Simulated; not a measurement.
# CoCl2, a composed functional: a self-consistent calculation at fixed positions

Program: an electronic-structure code (development build), plane waves with its own PAW datasets. The cell is strained, with displaced atoms. It was generated, and needn't be a real material.

## Input

Lengths are in Å, energies in eV and positions fractional. Keys for the starting density, mixing and convergence are left out.

```yaml
crystal:
  lattice:
    - [1.775062, 3.010521, -0.057664]
    - [-1.807156, 3.029051, -0.010957]
    - [-1.87303, 0.950907, 5.795049]
  atoms:
    - { symbol: Co, position: [0.017182, 0.04737, 0.945466], spin: 3.0 }
    - { symbol: Cl, position: [0.257352, 0.559571, 0.732069] }
    - { symbol: Cl, position: [0.824484, 0.539357, 0.231691] }
kpoints:
  mp_grid: { grid: [4, 4, 2], shift: [0, 0, 0] }
magnetization:
  spin_polarized: true
scf:
  occupations: { method: fermi_dirac }
hamiltonian:
  pseudopotentials: { kind: paw }
  xc: { preset: r2scan0, exx: 0.064 }
basis:
  ecutwfc: 500
```

## Result

The hybrid ran on the mesh above. Its free energy and density were then corrected to a 6×6×3 mesh, by adding the change that an r2SCAN run showed between the two meshes.

- Free energy: -7300.9300 eV per cell, -2433.6433 eV per atom (its zero depends on the PAW datasets)
- Valence electrons: 31
- k-points at the start of the run: 20
- Spin: collinear
- Total spin moment of the cell: about 3.0 μB

Electrons near each atom are the smooth valence density's integral over a sphere (radii in Å: Co 1.39, Cl 1.28). The spheres may overlap, only waves up to 11 Å⁻¹ are summed, and the values aren't ionic charges. The spin moments are the program's own, from other spheres that don't overlap.

| Atom | Electrons | Spin moment, μB |
|---|---|---|
| Co 1 | 16.02 | 2.63 |
| Cl 2 | 6.31 | 0.12 |
| Cl 3 | 6.21 | 0.12 |

Long-wave Fourier components of the smooth valence density, as its integral over the cell times exp(-iG·r), in electrons:

| h k l | d, Å | Re | Im |
|---|---|---|---|
| 0 0 1 | 5.780 | 14.4 | 5.04 |
| 0 1 1 | 3.053 | 12.0 | 0.66 |
| 1 0 0 | 3.001 | 13.7 | -1.70 |
| 1 1 0 | 2.986 | 10.5 | -4.31 |
| 1 0 -1 | 2.922 | 4.88 | -2.95 |
| 0 1 0 | 2.905 | 5.31 | -1.53 |
| 0 0 2 | 2.890 | 2.99 | 6.28 |
| 1 1 1 | 2.831 | 6.32 | 2.07 |
| 0 1 2 | 2.532 | 15.7 | 3.88 |
| 1 1 -1 | 2.505 | 12.2 | -10.8 |
| 1 0 1 | 2.464 | 15.6 | 1.93 |
| 1 0 -2 | 2.337 | 6.66 | -7.22 |
| 0 1 -1 | 2.296 | 8.72 | -6.44 |
| 1 1 2 | 2.252 | 10.6 | 2.77 |

This state isn't known to be the ground state.
